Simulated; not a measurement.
# Yb3Pd2AuTl3, a composed functional: a self-consistent calculation at fixed positions

Program: an electronic-structure code (development build), plane waves with its own PAW datasets. The cell is a crystal's, with a point defect. It was generated, and needn't be a real material.

## Input

Lengths are in Å, energies in eV and positions fractional. Keys for the starting density, mixing and convergence are left out.

```yaml
crystal:
  lattice:
    - [3.802606, 6.9557, -0.005947]
    - [-3.969012, 7.051775, 0.179746]
    - [-0.093797, 0.050685, 3.965701]
  atoms:
    - { symbol: Yb, position: [0.585231, 0.419883, 0.522631] }
    - { symbol: Yb, position: [0.43913, 0.992026, 0.472184] }
    - { symbol: Yb, position: [0.992564, 0.579983, 0.507646] }
    - { symbol: Pd, position: [0.011535, 0.001973, 0.510282] }
    - { symbol: Pd, position: [0.351654, 0.322425, 0.960951] }
    - { symbol: Au, position: [0.674573, 0.657287, 0.0033] }
    - { symbol: Tl, position: [0.254899, 0.753622, 0.008356] }
    - { symbol: Tl, position: [0.75805, 0.010309, 0.995697] }
    - { symbol: Tl, position: [0.995115, 0.246283, 0.021373] }
kpoints:
  mp_grid: { grid: [3, 3, 5], shift: [0.5, 0.5, 0.5] }
magnetization:
  spin_polarized: false
scf:
  occupations: { method: fermi_dirac, width: 0.0557 }
  lower_state_search: "off"
hamiltonian:
  pseudopotentials: { kind: paw }
  xc: { exchange: slater, correlation: pbe }
basis:
  ecutwfc: 420
```

## Result

- Free energy: -99952.1346 eV per cell, -11105.7927 eV per atom (its zero depends on the PAW datasets)
- Energy extrapolated to zero smearing: -99952.0681 eV per cell
- Valence electrons: 166
- k-points at the start of the run: 23
- Spin: not polarised

Electrons near each atom are the smooth valence density's integral over a sphere (radii in Å: Yb 1.40, Pd 1.40, Au 1.40, Tl 1.40). The spheres may overlap, only waves up to 11 Å⁻¹ are summed, and the values aren't ionic charges.

| Atom | Electrons |
|---|---|
| Yb 1 | 21.99 |
| Yb 2 | 21.96 |
| Yb 3 | 21.96 |
| Pd 4 | 17.33 |
| Pd 5 | 17.17 |
| Au 6 | 17.85 |
| Tl 7 | 11.35 |
| Tl 8 | 11.36 |
| Tl 9 | 11.36 |

Long-wave Fourier components of the smooth valence density, as its integral over the cell times exp(-iG·r), in electrons:

| h k l | d, Å | Re | Im |
|---|---|---|---|
| 1 1 0 | 7.001 | -4.05 | -2.66 |
| 0 1 0 | 6.858 | -4.92 | -0.30 |
| 1 0 0 | 6.723 | -6.99 | 5.23 |
| 1 2 0 | 4.042 | 12.9 | -16.0 |
| 0 0 1 | 3.962 | -15.7 | 2.89 |
| 2 1 0 | 3.959 | 12.8 | 10.1 |
| 1 -1 0 | 3.882 | 8.30 | -19.3 |
| 0 1 1 | 3.513 | -0.47 | -7.83 |
| 2 2 0 | 3.500 | 30.9 | -3.01 |
| 1 1 1 | 3.484 | -7.46 | 4.16 |
| 1 0 -1 | 3.457 | -4.42 | -0.12 |
| 0 2 0 | 3.429 | 28.3 | -1.41 |
| 1 1 -1 | 3.412 | 4.21 | -3.05 |
| 1 0 1 | 3.370 | -4.81 | -0.91 |

This state isn't known to be the ground state.
